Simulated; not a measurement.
# WC, PBEsol: a self-consistent calculation at fixed positions

Program: an electronic-structure code (development build), plane waves with its own PAW datasets. The cell matches entry 2102283 of the Crystallography Open Database, at 0.973 times its volume per atom.

## Input

Lengths are in Å, energies in eV and positions fractional. Keys for the starting density, mixing and convergence are left out.

```yaml
crystal:
  lattice:
    - [2.87361488, 0.0, 0.0]
    - [-1.43680744, 2.48862004, 0.0]
    - [0.0, 0.0, 2.80505157]
  atoms:
    - { symbol: W, position: [0.0, 0.0, 0.0] }
    - { symbol: C, position: [0.66667, 0.33333, 0.5] }
kpoints:
  mp_grid: { grid: [7, 7, 6], shift: [0.0, 0.0, 0.0] }
magnetization:
  spin_polarized: false
scf:
  occupations: { method: fermi_dirac, width: 0.0238 }
  lower_state_search: "off"
hamiltonian:
  pseudopotentials: { kind: paw }
  xc: pbesol
basis:
  ecutwfc: 420
```

## Result

- Free energy: -10503.7012 eV per cell, -5251.8506 eV per atom (its zero depends on the PAW datasets)
- Energy extrapolated to zero smearing: -10503.7007 eV per cell
- Valence electrons: 18
- k-points at the start of the run: 32
- Spin: not polarised

Electrons near each atom are the smooth valence density's integral over a sphere (radii in Å: W 1.40, C 1.06). The spheres may overlap, only waves up to 11 Å⁻¹ are summed, and the values aren't ionic charges.

| Atom | Electrons |
|---|---|
| W 1 | 13.15 |
| C 2 | 4.15 |

Long-wave Fourier components of the smooth valence density, as its integral over the cell times exp(-iG·r), in electrons:

| h k l | d, Å | Re | Im |
|---|---|---|---|
| 0 0 1 | 2.805 | 4.57 | 0.00 |
| 1 0 0 | 2.489 | 4.78 | 1.59 |
| 1 -1 0 | 2.489 | 4.78 | -1.59 |
| 0 1 0 | 2.489 | 4.78 | -1.59 |
| 1 0 1 | 1.862 | 3.81 | -0.89 |
| 1 0 -1 | 1.862 | 3.81 | -0.89 |
| 1 -1 1 | 1.862 | 3.81 | 0.89 |
| 1 -1 -1 | 1.862 | 3.81 | 0.89 |
| 0 1 1 | 1.862 | 3.81 | 0.89 |
| 0 1 -1 | 1.862 | 3.81 | 0.89 |
| 1 1 0 | 1.437 | 1.96 | 0.00 |
| 1 -2 0 | 1.437 | 1.96 | 0.00 |
| 2 -1 0 | 1.437 | 1.96 | 0.00 |
| 0 0 2 | 1.403 | 1.77 | 0.00 |

This state isn't known to be the ground state.
